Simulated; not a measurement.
# Mn2W2O8, a composed functional: a self-consistent calculation at fixed positions

Program: an electronic-structure code (development build), plane waves with its own PAW datasets. The cell matches entry 9013907 of the Crystallography Open Database, at 1.028 times its volume per atom.

## Input

Lengths are in Å, energies in eV and positions fractional. Keys for the starting density, mixing and convergence are left out.

```yaml
crystal:
  lattice:
    - [4.87548684, 0.0, 0.0]
    - [0.0, 5.814548, 0.0]
    - [-0.10029573, 0.0, 5.040032]
  atoms:
    - { symbol: Mn, position: [0.5, 0.6856, 0.25] }
    - { symbol: Mn, position: [0.5, 0.3144, 0.75] }
    - { symbol: W, position: [0.0, 0.18, 0.25] }
    - { symbol: W, position: [0.0, 0.82, 0.75] }
    - { symbol: O, position: [0.211, 0.102, 0.943] }
    - { symbol: O, position: [0.789, 0.102, 0.557] }
    - { symbol: O, position: [0.789, 0.898, 0.057] }
    - { symbol: O, position: [0.211, 0.898, 0.443] }
    - { symbol: O, position: [0.25, 0.374, 0.393] }
    - { symbol: O, position: [0.75, 0.374, 0.107] }
    - { symbol: O, position: [0.75, 0.626, 0.607] }
    - { symbol: O, position: [0.25, 0.626, 0.893] }
kpoints:
  mp_grid: { grid: [4, 3, 4], shift: [0.0, 0.5, 0.5] }
magnetization:
  spin_polarized: false
scf:
  occupations: { method: fermi_dirac }
  lower_state_search: "off"
hamiltonian:
  pseudopotentials: { kind: paw }
  xc:
    exchange: { pbe: { weight: 1.0, kappa: 0.766, mu: 0.2021 } }
    correlation: pbe
basis:
  ecutwfc: 420
```

## Result

- Free energy: -33027.6042 eV per cell, -2752.3004 eV per atom (its zero depends on the PAW datasets)
- Energy extrapolated to zero smearing: -33027.3404 eV per cell
- Valence electrons: 106
- k-points at the start of the run: 16
- Spin: not polarised

Electrons near each atom are the smooth valence density's integral over a sphere (radii in Å: Mn 1.40, W 1.40, O 0.95). The spheres may overlap, only waves up to 11 Å⁻¹ are summed, and the values aren't ionic charges.

| Atom | Electrons |
|---|---|
| Mn 1 | 14.12 |
| Mn 2 | 14.12 |
| W 3 | 13.51 |
| W 4 | 13.51 |
| O 5 | 5.73 |
| O 6 | 5.73 |
| O 7 | 5.73 |
| O 8 | 5.73 |
| O 9 | 5.73 |
| O 10 | 5.73 |
| O 11 | 5.73 |
| O 12 | 5.73 |

Long-wave Fourier components of the smooth valence density, as its integral over the cell times exp(-iG·r), in electrons:

| h k l | d, Å | Re | Im |
|---|---|---|---|
| 0 1 0 | 5.814 | 1.41 | 0.00 |
| 1 0 0 | 4.875 | 0.66 | 0.00 |
| 0 1 1 | 3.808 | 0.64 | 0.00 |
| 0 1 -1 | 3.808 | -0.64 | 0.00 |
| 1 1 0 | 3.736 | 20.3 | 0.00 |
| 1 -1 0 | 3.736 | 20.3 | 0.00 |
| 1 1 -1 | 3.023 | 31.3 | 0.00 |
| 1 -1 -1 | 3.023 | -31.3 | 0.00 |
| 1 1 1 | 2.979 | -30.5 | 0.00 |
| 1 -1 1 | 2.979 | 30.5 | 0.00 |
| 0 2 0 | 2.907 | -18.1 | 0.00 |
| 0 0 2 | 2.520 | -14.7 | 0.00 |
| 0 2 1 | 2.518 | -7.26 | 0.00 |
| 0 2 -1 | 2.518 | 7.26 | 0.00 |

This state isn't known to be the ground state.
